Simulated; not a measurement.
# O9P3Ca2Na2, PBE: a self-consistent calculation at fixed positions

Program: an electronic-structure code (development build), plane waves with its own PAW datasets. The cell is a known structure type with other elements put in, at an estimated volume. It was generated, and needn't be a real material.

## Input

Lengths are in Å, energies in eV and positions fractional. Keys for the starting density, mixing and convergence are left out.

```yaml
crystal:
  lattice:
    - [-5.166928, 0.0, 0.0]
    - [0.0, -5.750961, 3.70326]
    - [0.0, 5.750961, 3.70326]
  atoms:
    - { symbol: O, position: [0.5, 0.879, 0.2752] }
    - { symbol: O, position: [0.5, 0.2752, 0.879] }
    - { symbol: O, position: [0.2747, 0.87226, 0.56374] }
    - { symbol: O, position: [0.7253, 0.56374, 0.87226] }
    - { symbol: O, position: [0.7253, 0.87226, 0.56374] }
    - { symbol: O, position: [0.2747, 0.56374, 0.87226] }
    - { symbol: P, position: [0.5, 0.8768, 0.4672] }
    - { symbol: P, position: [0.5, 0.4672, 0.8768] }
    - { symbol: O, position: [0.0, 0.0437, 0.0437] }
    - { symbol: O, position: [0.0, 0.2116, 0.4142] }
    - { symbol: O, position: [0.0, 0.4142, 0.2116] }
    - { symbol: P, position: [0.0, 0.2273, 0.2273] }
    - { symbol: Ca, position: [0.0, 0.21475, 0.78111] }
    - { symbol: Ca, position: [0.0, 0.78111, 0.21475] }
    - { symbol: Na, position: [0.5, 0.9293, 0.9293] }
    - { symbol: Na, position: [0.0, 0.6154, 0.6154] }
kpoints:
  mp_grid: { grid: [4, 3, 3], shift: [0.0, 0.5, 0.5] }
magnetization:
  spin_polarized: false
scf:
  occupations: { method: fermi_dirac }
  lower_state_search: "off"
hamiltonian:
  pseudopotentials: { kind: paw }
  xc: pbe
basis:
  ecutwfc: 420
```

## Result

- Free energy: -13977.5355 eV per cell, -873.5960 eV per atom (its zero depends on the PAW datasets)
- Energy extrapolated to zero smearing: -13977.4900 eV per cell
- Valence electrons: 107
- k-points at the start of the run: 12
- Spin: not polarised

Electrons near each atom are the smooth valence density's integral over a sphere (radii in Å: O 0.95, P 1.39, Ca 1.40, Na 1.40). The spheres may overlap, only waves up to 11 Å⁻¹ are summed, and the values aren't ionic charges.

| Atom | Electrons |
|---|---|
| O 1 | 6.13 |
| O 2 | 6.13 |
| O 3 | 6.12 |
| O 4 | 6.12 |
| O 5 | 6.12 |
| O 6 | 6.12 |
| P 7 | 12.01 |
| P 8 | 12.01 |
| O 9 | 6.10 |
| O 10 | 6.12 |
| O 11 | 6.12 |
| P 12 | 11.98 |
| Ca 13 | 8.38 |
| Ca 14 | 8.38 |
| Na 15 | 8.26 |
| Na 16 | 8.35 |

Long-wave Fourier components of the smooth valence density, as its integral over the cell times exp(-iG·r), in electrons:

| h k l | d, Å | Re | Im |
|---|---|---|---|
| 0 0 1 | 6.227 | 6.67 | 7.81 |
| 0 1 0 | 6.227 | 6.67 | 7.81 |
| 0 1 -1 | 5.751 | -9.21 | 0.00 |
| 1 0 0 | 5.167 | 13.9 | 0.00 |
| 1 0 1 | 3.976 | -8.95 | -11.1 |
| 1 0 -1 | 3.976 | -8.95 | 11.1 |
| 1 1 0 | 3.976 | -8.95 | -11.1 |
| 1 -1 0 | 3.976 | -8.95 | 11.1 |
| 1 1 -1 | 3.844 | 11.7 | 0.00 |
| 1 -1 1 | 3.844 | 11.7 | 0.00 |
| 0 1 1 | 3.703 | -2.03 | -17.2 |
| 0 1 -2 | 3.405 | -1.79 | 10.2 |
| 0 2 -1 | 3.405 | -1.79 | -10.2 |
| 0 0 2 | 3.114 | -1.54 | 8.32 |

This state isn't known to be the ground state.
